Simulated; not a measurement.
# Sn5GeHf3, r2SCAN: a self-consistent calculation at fixed positions

Program: an electronic-structure code (development build), plane waves with its own PAW datasets. The cell is a crystal's, with a point defect. It was generated, and needn't be a real material.

## Input

Lengths are in Å, energies in eV and positions fractional. Keys for the starting density, mixing and convergence are left out.

```yaml
crystal:
  lattice:
    - [5.340807, -0.009895, 0.008358]
    - [-2.678973, 4.619732, -0.000189]
    - [0.011473, 0.006324, 7.314736]
  atoms:
    - { symbol: Sn, position: [0.189238, 0.388151, 0.509422] }
    - { symbol: Sn, position: [0.82372, 0.159555, 0.791865] }
    - { symbol: Ge, position: [0.649094, 0.746869, 0.174632] }
    - { symbol: Sn, position: [0.836756, 0.691724, 0.518786] }
    - { symbol: Sn, position: [0.147686, 0.781142, 0.837118] }
    - { symbol: Sn, position: [0.343234, 0.16951, 0.142304] }
    - { symbol: Hf, position: [0.453489, 0.017144, 0.508376] }
    - { symbol: Hf, position: [0.506373, 0.53242, 0.84365] }
    - { symbol: Hf, position: [0.025519, 0.514961, 0.166329] }
kpoints:
  mp_grid: { grid: [4, 4, 3], shift: [0.0, 0.5, 0.5] }
magnetization:
  spin_polarized: false
scf:
  occupations: { method: fermi_dirac }
  lower_state_search: "off"
hamiltonian:
  pseudopotentials: { kind: paw }
  xc: r2scan
basis:
  ecutwfc: 500
```

## Result

- Free energy: -81694.7510 eV per cell, -9077.1946 eV per atom (its zero depends on the PAW datasets)
- Energy extrapolated to zero smearing: -81694.6861 eV per cell
- Valence electrons: 162
- k-points at the start of the run: 24
- Spin: not polarised

Electrons near each atom are the smooth valence density's integral over a sphere (radii in Å: Sn 1.40, Ge 1.40, Hf 1.40). The spheres may overlap, only waves up to 11 Å⁻¹ are summed, and the values aren't ionic charges.

| Atom | Electrons |
|---|---|
| Sn 1 | 12.58 |
| Sn 2 | 12.55 |
| Ge 3 | 13.08 |
| Sn 4 | 12.53 |
| Sn 5 | 12.66 |
| Sn 6 | 12.51 |
| Hf 7 | 24.11 |
| Hf 8 | 24.21 |
| Hf 9 | 23.99 |

Long-wave Fourier components of the smooth valence density, as its integral over the cell times exp(-iG·r), in electrons:

| h k l | d, Å | Re | Im |
|---|---|---|---|
| 0 0 1 | 7.315 | 0.00 | 4.20 |
| 1 -1 0 | 4.630 | -8.19 | -3.38 |
| 1 0 0 | 4.615 | -12.9 | -8.19 |
| 0 1 0 | 4.615 | -20.2 | 11.0 |
| 1 -1 1 | 3.916 | 8.61 | 16.2 |
| 1 0 1 | 3.909 | 3.13 | -12.2 |
| 1 -1 -1 | 3.909 | 16.5 | -7.17 |
| 0 1 1 | 3.906 | -24.2 | 9.46 |
| 0 1 -1 | 3.900 | -25.1 | 0.79 |
| 1 0 -1 | 3.897 | 11.0 | 17.2 |
| 0 0 2 | 3.657 | 0.08 | -9.04 |
| 1 -1 2 | 2.873 | -9.15 | 2.09 |
| 1 0 2 | 2.871 | -12.8 | -25.5 |
| 0 1 2 | 2.869 | 14.1 | -4.83 |

This state isn't known to be the ground state.
